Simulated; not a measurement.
# LiBiI6, PBE: a self-consistent calculation at fixed positions

Program: an electronic-structure code (development build), plane waves with its own PAW datasets. The cell is a known structure type with other elements put in, at an estimated volume. It was generated, and needn't be a real material.

## Input

Lengths are in Å, energies in eV and positions fractional. Keys for the starting density, mixing and convergence are left out.

```yaml
crystal:
  lattice:
    - [7.348227, 0.0, 0.0]
    - [-3.674114, 6.363755, 0.0]
    - [0.0, -4.242499, 6.614015]
  atoms:
    - { symbol: Li, position: [0.5, 0.0, 0.5] }
    - { symbol: Bi, position: [0.0, 0.0, 0.0] }
    - { symbol: I, position: [0.399, 0.214, 0.24] }
    - { symbol: I, position: [0.026, 0.425, 0.24] }
    - { symbol: I, position: [0.815, 0.841, 0.24] }
    - { symbol: I, position: [0.601, 0.786, 0.76] }
    - { symbol: I, position: [0.974, 0.575, 0.76] }
    - { symbol: I, position: [0.185, 0.159, 0.76] }
kpoints:
  mp_grid: { grid: [3, 4, 3], shift: [0.0, 0.0, 0.0] }
magnetization:
  spin_polarized: false
scf:
  occupations: { method: fermi_dirac, width: 0.0605 }
  lower_state_search: "off"
hamiltonian:
  pseudopotentials: { kind: paw }
  xc: pbe
basis:
  ecutwfc: 420
```

## Result

- Free energy: -57678.3481 eV per cell, -7209.7935 eV per atom (its zero depends on the PAW datasets)
- Energy extrapolated to zero smearing: -57678.3354 eV per cell
- Valence electrons: 120
- k-points at the start of the run: 19
- Spin: not polarised

Electrons near each atom are the smooth valence density's integral over a sphere (radii in Å: Li 1.40, Bi 1.40, I 1.40). The spheres may overlap, only waves up to 11 Å⁻¹ are summed, and the values aren't ionic charges.

| Atom | Electrons |
|---|---|
| Li 1 | 2.18 |
| Bi 2 | 13.08 |
| I 3 | 15.14 |
| I 4 | 15.14 |
| I 5 | 15.14 |
| I 6 | 15.14 |
| I 7 | 15.14 |
| I 8 | 15.14 |

Long-wave Fourier components of the smooth valence density, as its integral over the cell times exp(-iG·r), in electrons:

| h k l | d, Å | Re | Im |
|---|---|---|---|
| 0 0 1 | 6.614 | 16.0 | 0.00 |
| 0 1 -1 | 6.060 | 27.0 | 0.00 |
| 1 -1 0 | 6.060 | 27.0 | 0.00 |
| 1 0 0 | 6.060 | 27.0 | 0.00 |
| 0 1 0 | 5.356 | 10.4 | 0.00 |
| 1 0 -1 | 5.356 | 10.4 | 0.00 |
| 1 -1 1 | 5.356 | 10.4 | 0.00 |
| 1 -1 -1 | 3.912 | 16.4 | 0.00 |
| 0 1 -2 | 3.912 | 16.4 | 0.00 |
| 1 0 1 | 3.912 | 16.4 | 0.00 |
| 1 -2 1 | 3.674 | -19.8 | 0.00 |
| 1 1 -1 | 3.674 | -19.8 | 0.00 |
| 2 -1 0 | 3.674 | -19.8 | 0.00 |
| 0 1 1 | 3.367 | -6.48 | 0.00 |

This state isn't known to be the ground state.
